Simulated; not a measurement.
# Ba4I4F4, r2SCAN: a self-consistent calculation at fixed positions

Program: an electronic-structure code (development build), plane waves with its own PAW datasets. The cell is strained, with displaced atoms. It was generated, and needn't be a real material.

## Input

Lengths are in Å, energies in eV and positions fractional. Keys for the starting density, mixing and convergence are left out.

```yaml
crystal:
  lattice:
    - [9.682395, 0.13939, -0.130252]
    - [0.069695, 4.709484, -0.04622]
    - [-0.111417, -0.079072, 8.190456]
  atoms:
    - { symbol: Ba, position: [0.118255, 0.26667, 0.166515] }
    - { symbol: Ba, position: [0.614703, 0.256891, 0.163974] }
    - { symbol: Ba, position: [0.366592, 0.766694, 0.834575] }
    - { symbol: Ba, position: [0.875083, 0.757538, 0.837662] }
    - { symbol: I, position: [0.133361, 0.243705, 0.654708] }
    - { symbol: I, position: [0.630032, 0.2547, 0.653694] }
    - { symbol: I, position: [0.370745, 0.743915, 0.351807] }
    - { symbol: I, position: [0.883001, 0.748629, 0.353025] }
    - { symbol: F, position: [0.379789, 0.247855, 0.003176] }
    - { symbol: F, position: [0.86613, 0.262453, 0.981526] }
    - { symbol: F, position: [0.130169, 0.763544, 0.994548] }
    - { symbol: F, position: [0.626711, 0.737524, 0.003622] }
kpoints:
  mp_grid: { grid: [2, 4, 3], shift: [0.5, 0.0, 0.5] }
magnetization:
  spin_polarized: false
scf:
  occupations: { method: gaussian, width: 0.0452 }
  lower_state_search: "off"
hamiltonian:
  pseudopotentials: { kind: paw }
  xc: r2scan
basis:
  ecutwfc: 500
```

## Result

- Free energy: -57235.3951 eV per cell, -4769.6163 eV per atom (its zero depends on the PAW datasets)
- Energy extrapolated to zero smearing: -57235.3951 eV per cell
- Valence electrons: 136
- k-points at the start of the run: 12
- Spin: not polarised

Electrons near each atom are the smooth valence density's integral over a sphere (radii in Å: Ba 1.40, I 1.40, F 0.96). The spheres may overlap, only waves up to 11 Å⁻¹ are summed, and the values aren't ionic charges.

| Atom | Electrons |
|---|---|
| Ba 1 | 7.28 |
| Ba 2 | 7.30 |
| Ba 3 | 7.30 |
| Ba 4 | 7.30 |
| I 5 | 15.15 |
| I 6 | 15.14 |
| I 7 | 15.14 |
| I 8 | 15.13 |
| F 9 | 6.72 |
| F 10 | 6.72 |
| F 11 | 6.72 |
| F 12 | 6.71 |

Long-wave Fourier components of the smooth valence density, as the integral over the cell of the density times exp(-iG·r), in electrons:

| h k l | d, Å | Re | Im |
|---|---|---|---|
| 1 0 0 | 9.677 | 0.27 | -1.25 |
| 0 0 1 | 8.187 | 7.51 | 1.47 |
| 1 0 -1 | 6.334 | -0.06 | 0.35 |
| 1 0 1 | 6.170 | -1.58 | 1.11 |
| 2 0 0 | 4.838 | -1.91 | 0.02 |
| 0 1 0 | 4.707 | -0.87 | -0.01 |
| 1 1 0 | 4.282 | 1.86 | -0.03 |
| 2 0 -1 | 4.215 | -22.3 | 3.04 |
| 1 -1 0 | 4.186 | -0.36 | -3.09 |
| 2 0 1 | 4.118 | 22.8 | -4.63 |
| 0 1 -1 | 4.115 | -23.7 | -2.68 |
| 0 0 2 | 4.094 | -1.41 | 2.11 |
| 0 1 1 | 4.048 | 23.5 | 1.17 |
| 1 1 -1 | 3.840 | -1.94 | -1.66 |

This state isn't known to be the ground state.
